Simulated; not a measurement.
# P, a composed functional: a self-consistent calculation at fixed positions

Program: an electronic-structure code (development build), plane waves with its own PAW datasets. The system is an isolated atom, molecule or cluster in a periodic box.

## Input

Lengths are in Å, energies in eV and positions fractional. Keys for the starting density, mixing and convergence are left out.

```yaml
crystal:
  lattice:
    - [7.706824, 0.0, 0.0]
    - [0.0, 7.855967, 0.0]
    - [0.0, 0.0, 7.937243]
  atoms:
    - { symbol: P, position: [0.5, 0.5, 0.5], spin: 3.0 }
kpoints:
  mp_grid: { grid: [1, 1, 1], shift: [0.0, 0.0, 0.0] }
magnetization:
  spin_polarized: true
scf:
  occupations: { method: fermi_dirac }
hamiltonian:
  pseudopotentials: { kind: paw }
  xc: { exchange: r2scan, correlation: pbesol }
basis:
  ecutwfc: 500
```

## Result

- Free energy: -758.1771 eV per cell, -758.1771 eV per atom (its zero depends on the PAW datasets)
- Energy extrapolated to zero smearing: -758.1771 eV per cell
- Valence electrons: 5
- k-points at the start of the run: 1
- Spin: collinear
- Total spin moment of the cell: about 3.0 μB

Electrons near each atom are the smooth valence density's integral over a sphere (radii in Å: P 1.39). The spheres may overlap, only waves up to 11 Å⁻¹ are summed, and the values aren't ionic charges. The spin moments are the program's own, from other spheres that don't overlap.

| Atom | Electrons | Spin moment, μB |
|---|---|---|
| P 1 | 3.75 | 3.00 |

Long-wave Fourier components of the smooth valence density, as its integral over the cell times exp(-iG·r), in electrons:

| h k l | d, Å | Re | Im |
|---|---|---|---|
| 0 0 1 | 7.937 | -4.27 | 0.00 |
| 0 1 0 | 7.856 | -4.25 | 0.00 |
| 1 0 0 | 7.707 | -4.23 | 0.00 |
| 0 1 1 | 5.583 | 3.64 | 0.00 |
| 0 1 -1 | 5.583 | 3.64 | 0.00 |
| 1 0 1 | 5.529 | 3.61 | 0.00 |
| 1 0 -1 | 5.529 | 3.61 | 0.00 |
| 1 1 0 | 5.502 | 3.60 | 0.00 |
| 1 -1 0 | 5.502 | 3.60 | 0.00 |
| 1 1 1 | 4.522 | -3.08 | 0.00 |
| 1 1 -1 | 4.522 | -3.08 | 0.00 |
| 1 -1 1 | 4.522 | -3.08 | 0.00 |
| 1 -1 -1 | 4.522 | -3.08 | 0.00 |
| 0 0 2 | 3.969 | 2.67 | 0.00 |

This state isn't known to be the ground state.
